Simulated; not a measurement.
# Ni2Ga2, r2SCAN: a self-consistent calculation at fixed positions

Program: an electronic-structure code (development build), plane waves with its own PAW datasets. The cell is strained, with displaced atoms. It was generated, and needn't be a real material.

## Input

Lengths are in Å, energies in eV and positions fractional. Keys for the starting density, mixing and convergence are left out.

```yaml
crystal:
  lattice:
    - [5.886653, 0.060117, 0.02678]
    - [0.030058, 2.86566, -0.037488]
    - [0.01339, -0.037488, 2.98481]
  atoms:
    - { symbol: Ni, position: [0.273319, 0.513953, 0.516722] }
    - { symbol: Ni, position: [0.77946, 0.476055, 0.57089] }
    - { symbol: Ga, position: [0.026344, 0.966985, 0.978682] }
    - { symbol: Ga, position: [0.47301, 0.028081, 0.007635] }
kpoints:
  mp_grid: { grid: [3, 6, 6], shift: [0.5, 0.0, 0.5] }
magnetization:
  spin_polarized: false
scf:
  occupations: { method: fermi_dirac }
  lower_state_search: "off"
hamiltonian:
  pseudopotentials: { kind: paw }
  xc: r2scan
basis:
  ecutwfc: 500
```

## Result

- Free energy: -19272.0137 eV per cell, -4818.0034 eV per atom (its zero depends on the PAW datasets)
- Energy extrapolated to zero smearing: -19271.9851 eV per cell
- Valence electrons: 62
- k-points at the start of the run: 54
- Spin: not polarised

Electrons near each atom are the smooth valence density's integral over a sphere (radii in Å: Ni 1.38, Ga 1.40). The spheres may overlap, only waves up to 11 Å⁻¹ are summed, and the values aren't ionic charges.

| Atom | Electrons |
|---|---|
| Ni 1 | 18.09 |
| Ni 2 | 17.66 |
| Ga 3 | 12.43 |
| Ga 4 | 12.38 |

Long-wave Fourier components of the smooth valence density, as its integral over the cell times exp(-iG·r), in electrons:

| h k l | d, Å | Re | Im |
|---|---|---|---|
| 1 0 0 | 5.886 | 0.65 | -3.97 |
| 0 0 1 | 2.984 | -7.83 | 8.14 |
| 2 0 0 | 2.943 | -8.61 | 8.96 |
| 0 1 0 | 2.865 | -9.15 | -0.56 |
| 1 0 1 | 2.672 | -4.34 | 0.82 |
| 1 0 -1 | 2.651 | 3.67 | -3.89 |
| 1 1 0 | 2.597 | 2.51 | 0.10 |
| 1 -1 0 | 2.555 | -3.48 | -5.14 |
| 2 0 1 | 2.105 | 31.5 | -11.5 |
| 0 1 -1 | 2.094 | 34.1 | 5.91 |
| 2 0 -1 | 2.085 | 34.4 | -1.72 |
| 2 1 0 | 2.074 | 34.6 | -6.10 |
| 0 1 1 | 2.040 | 34.1 | -4.35 |
| 2 -1 0 | 2.031 | 31.7 | -7.59 |

This state isn't known to be the ground state.
